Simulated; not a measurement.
# C4O8, PBE: a self-consistent calculation at fixed positions

Program: an electronic-structure code (development build), plane waves with its own PAW datasets. The cell is strained, with displaced atoms. It was generated, and needn't be a real material.

## Input

Lengths are in Å, energies in eV and positions fractional. Keys for the starting density, mixing and convergence are left out.

```yaml
crystal:
  lattice:
    - [5.79364653, 0.00957928, 0.01880765]
    - [0.00957928, 5.77525161, -0.00321132]
    - [0.01880765, -0.00321132, 5.80466415]
  atoms:
    - { symbol: C, position: [0.02424674, 0.99848253, 0.00183253] }
    - { symbol: C, position: [0.51803113, 0.01268612, 0.47578559] }
    - { symbol: C, position: [0.49783313, 0.50281052, 0.03963247] }
    - { symbol: C, position: [0.00213977, 0.48838197, 0.50779801] }
    - { symbol: O, position: [0.09019894, 0.13459984, 0.10516214] }
    - { symbol: O, position: [0.38852159, 0.87620348, 0.61671924] }
    - { symbol: O, position: [0.60861945, 0.40283724, 0.87032923] }
    - { symbol: O, position: [0.87461031, 0.59525351, 0.37819605] }
    - { symbol: O, position: [0.88077379, 0.8908372, 0.8769699] }
    - { symbol: O, position: [0.63709863, 0.10194775, 0.37916715] }
    - { symbol: O, position: [0.41146706, 0.61633415, 0.143505] }
    - { symbol: O, position: [0.09354781, 0.38595974, 0.59192206] }
kpoints:
  mp_grid: { grid: [3, 3, 3], shift: [0.5, 0.5, 0.5] }
magnetization:
  spin_polarized: false
scf:
  occupations: { method: methfessel_paxton, width: 0.0422 }
  lower_state_search: "off"
hamiltonian:
  pseudopotentials: { kind: paw }
  xc: pbe
basis:
  ecutwfc: 420
```

## Result

- Free energy: -5528.9154 eV per cell, -460.7430 eV per atom (its zero depends on the PAW datasets)
- Energy extrapolated to zero smearing: -5528.9154 eV per cell
- Valence electrons: 64
- k-points at the start of the run: 14
- Spin: not polarised

Electrons near each atom are the smooth valence density's integral over a sphere (radii in Å: C 1.06, O 0.95). The spheres may overlap, only waves up to 11 Å⁻¹ are summed, and the values aren't ionic charges.

| Atom | Electrons |
|---|---|
| C 1 | 6.08 |
| C 2 | 5.95 |
| C 3 | 6.21 |
| C 4 | 7.10 |
| O 5 | 6.20 |
| O 6 | 5.67 |
| O 7 | 5.76 |
| O 8 | 5.93 |
| O 9 | 5.80 |
| O 10 | 6.26 |
| O 11 | 6.30 |
| O 12 | 6.52 |

Long-wave Fourier components of the smooth valence density, as its integral over the cell times exp(-iG·r), in electrons:

| h k l | d, Å | Re | Im |
|---|---|---|---|
| 0 0 1 | 5.805 | -1.28 | -1.73 |
| 1 0 0 | 5.793 | 0.42 | 2.82 |
| 0 1 0 | 5.775 | -1.12 | -0.29 |
| 1 0 1 | 4.114 | 0.21 | 0.65 |
| 1 1 0 | 4.097 | 0.66 | -2.96 |
| 0 1 -1 | 4.096 | 1.44 | -1.29 |
| 0 1 1 | 4.092 | 0.58 | 1.25 |
| 1 0 -1 | 4.087 | -0.63 | -1.25 |
| 1 -1 0 | 4.083 | 0.50 | 2.90 |
| 1 1 1 | 3.353 | 23.4 | -0.33 |
| 1 -1 1 | 3.348 | 28.1 | -0.97 |
| 1 1 -1 | 3.341 | 24.1 | -0.34 |
| 1 -1 -1 | 3.331 | 23.6 | -1.22 |
| 0 0 2 | 2.902 | 10.1 | 0.08 |

This state isn't known to be the ground state.
